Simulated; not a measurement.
# N8LiP2Ni2, r2SCAN: a self-consistent calculation at fixed positions

Program: an electronic-structure code (development build), plane waves with its own PAW datasets. The cell is a stack of two films. It was generated, and needn't be a real material.

## Input

Lengths are in Å, energies in eV and positions fractional. Keys for the starting density, mixing and convergence are left out.

```yaml
crystal:
  lattice:
    - [5.517321, -0.025454, 0.011187]
    - [0.687767, -3.294463, 0.012374]
    - [0.017739, -0.029724, 8.780608]
  atoms:
    - { symbol: "N", position: [0.662895, 0.789277, 0.112911] }
    - { symbol: "N", position: [0.634018, 0.321522, 0.345107] }
    - { symbol: "N", position: [0.144499, 0.552343, 0.101073] }
    - { symbol: "N", position: [0.159714, 0.007887, 0.337828] }
    - { symbol: "N", position: [0.846856, 0.083388, 0.111061] }
    - { symbol: "N", position: [0.858622, 0.582554, 0.352789] }
    - { symbol: "N", position: [0.358217, 0.297311, 0.115341] }
    - { symbol: "N", position: [0.372938, 0.815912, 0.335352] }
    - { symbol: Li, position: [0.304367, 0.380866, 0.567488] }
    - { symbol: P, position: [0.675847, 0.733137, 0.737353] }
    - { symbol: P, position: [0.226788, 0.001152, 0.844657] }
    - { symbol: Ni, position: [0.02772, 0.50089, 0.886209] }
    - { symbol: Ni, position: [0.888031, 0.10782, 0.69271] }
kpoints:
  mp_grid: { grid: [4, 6, 2], shift: [0.0, 0.5, 0.0] }
magnetization:
  spin_polarized: false
scf:
  occupations: { method: cold, width: 0.134 }
  lower_state_search: "off"
hamiltonian:
  pseudopotentials: { kind: paw }
  xc: r2scan
basis:
  ecutwfc: 500
```

## Result

- Free energy: -16471.3291 eV per cell, -1267.0253 eV per atom (its zero depends on the PAW datasets)
- Energy extrapolated to zero smearing: -16471.3286 eV per cell
- Valence electrons: 89
- k-points at the start of the run: 24
- Spin: not polarised

Electrons near each atom are the smooth valence density's integral over a sphere (radii in Å: N 1.02, Li 1.40, P 1.39, Ni 1.38). The spheres may overlap, only waves up to 11 Å⁻¹ are summed, and the values aren't ionic charges.

| Atom | Electrons |
|---|---|
| N 1 | 4.44 |
| N 2 | 4.36 |
| N 3 | 5.02 |
| N 4 | 5.18 |
| N 5 | 4.47 |
| N 6 | 4.34 |
| N 7 | 4.94 |
| N 8 | 5.22 |
| Li 9 | 2.42 |
| P 10 | 5.01 |
| P 11 | 5.34 |
| Ni 12 | 18.48 |
| Ni 13 | 18.22 |

Long-wave Fourier components of the smooth valence density, as its integral over the cell times exp(-iG·r), in electrons:

| h k l | d, Å | Re | Im |
|---|---|---|---|
| 0 0 1 | 8.780 | 10.8 | 8.79 |
| 1 0 0 | 5.396 | 25.9 | 5.68 |
| 1 0 1 | 4.602 | 2.00 | 15.0 |
| 1 0 -1 | 4.592 | 16.1 | -26.9 |
| 0 0 2 | 4.390 | -15.7 | 4.88 |
| 1 0 2 | 3.410 | 4.86 | -1.67 |
| 1 0 -2 | 3.401 | -14.8 | -16.2 |
| 0 1 0 | 3.291 | -2.69 | -7.09 |
| 1 1 0 | 3.114 | -1.93 | 1.79 |
| 0 1 1 | 3.089 | -4.67 | 4.29 |
| 0 1 -1 | 3.075 | -19.9 | 1.44 |
| 1 1 1 | 2.942 | -19.0 | 8.96 |
| 1 1 -1 | 2.927 | -15.6 | 5.24 |
| 0 0 3 | 2.927 | 9.01 | -8.03 |

This state isn't known to be the ground state.
